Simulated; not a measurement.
# Au2P2O10, BLYP: a self-consistent calculation at fixed positions

Program: an electronic-structure code (development build), plane waves with its own PAW datasets. The cell is a known structure type with other elements put in, then strained and with its atoms displaced. It was generated, and needn't be a real material.

## Input

Lengths are in Å, energies in eV and positions fractional. Keys for the starting density, mixing and convergence are left out.

```yaml
crystal:
  lattice:
    - [3.767015, 3.672658, -0.006948]
    - [3.771517, -3.677278, -0.003562]
    - [3.531881, 0.000851, -6.536459]
  atoms:
    - { symbol: Au, position: [0.752461, 0.250408, 0.500602] }
    - { symbol: Au, position: [0.259447, 0.739732, 0.998315] }
    - { symbol: P, position: [0.844672, 0.616592, 0.775291] }
    - { symbol: P, position: [0.620128, 0.842291, 0.273212] }
    - { symbol: O, position: [0.072363, 0.409969, 0.264052] }
    - { symbol: O, position: [0.407974, 0.068703, 0.773959] }
    - { symbol: O, position: [0.906377, 0.869853, 0.578071] }
    - { symbol: O, position: [0.876651, 0.911698, 0.083264] }
    - { symbol: O, position: [0.093433, 0.53731, 0.861994] }
    - { symbol: O, position: [0.550416, 0.086183, 0.352477] }
    - { symbol: O, position: [0.802963, 0.380362, 0.718644] }
    - { symbol: O, position: [0.3636, 0.806926, 0.223584] }
    - { symbol: O, position: [0.553527, 0.551561, 0.947145] }
    - { symbol: O, position: [0.540335, 0.543361, 0.451184] }
kpoints:
  mp_grid: { grid: [4, 4, 3], shift: [0.0, 0.0, 0.0] }
magnetization:
  spin_polarized: false
scf:
  occupations: { method: tetrahedron }
  lower_state_search: "off"
hamiltonian:
  pseudopotentials: { kind: paw }
  xc: blyp
basis:
  ecutwfc: 420
```

## Result

- Free energy: -33548.7718 eV per cell, -2396.3408 eV per atom (its zero depends on the PAW datasets)
- Valence electrons: 108
- k-points at the start of the run: 26
- Spin: not polarised

Electrons near each atom are the smooth valence density's integral over a sphere (radii in Å: Au 1.40, P 1.39, O 0.95). The spheres may overlap, only waves up to 11 Å⁻¹ are summed, and the values aren't ionic charges.

| Atom | Electrons |
|---|---|
| Au 1 | 18.21 |
| Au 2 | 18.41 |
| P 3 | 9.26 |
| P 4 | 9.12 |
| O 5 | 5.57 |
| O 6 | 5.55 |
| O 7 | 5.84 |
| O 8 | 5.85 |
| O 9 | 5.71 |
| O 10 | 5.75 |
| O 11 | 5.92 |
| O 12 | 5.83 |
| O 13 | 5.95 |
| O 14 | 5.83 |

Long-wave Fourier components of the smooth valence density, as its integral over the cell times exp(-iG·r), in electrons:

| h k l | d, Å | Re | Im |
|---|---|---|---|
| 0 0 1 | 6.532 | 0.33 | -0.09 |
| 0 1 0 | 4.926 | -5.94 | 9.01 |
| 1 0 0 | 4.918 | -5.19 | 8.81 |
| 0 1 1 | 4.841 | 0.00 | 24.7 |
| 1 0 1 | 4.838 | -1.94 | -26.5 |
| 1 1 1 | 3.767 | 0.28 | -0.45 |
| 1 -1 0 | 3.675 | -29.7 | 1.81 |
| 0 1 -1 | 3.397 | -7.82 | 34.3 |
| 1 0 -1 | 3.393 | 6.71 | -33.8 |
| 1 0 2 | 3.315 | 4.00 | -5.65 |
| 0 1 2 | 3.315 | 1.97 | -4.59 |
| 1 1 0 | 3.314 | 19.4 | 0.26 |
| 0 0 2 | 3.266 | 13.6 | 6.68 |
| 1 1 2 | 3.215 | 42.3 | 1.26 |

This state isn't known to be the ground state.
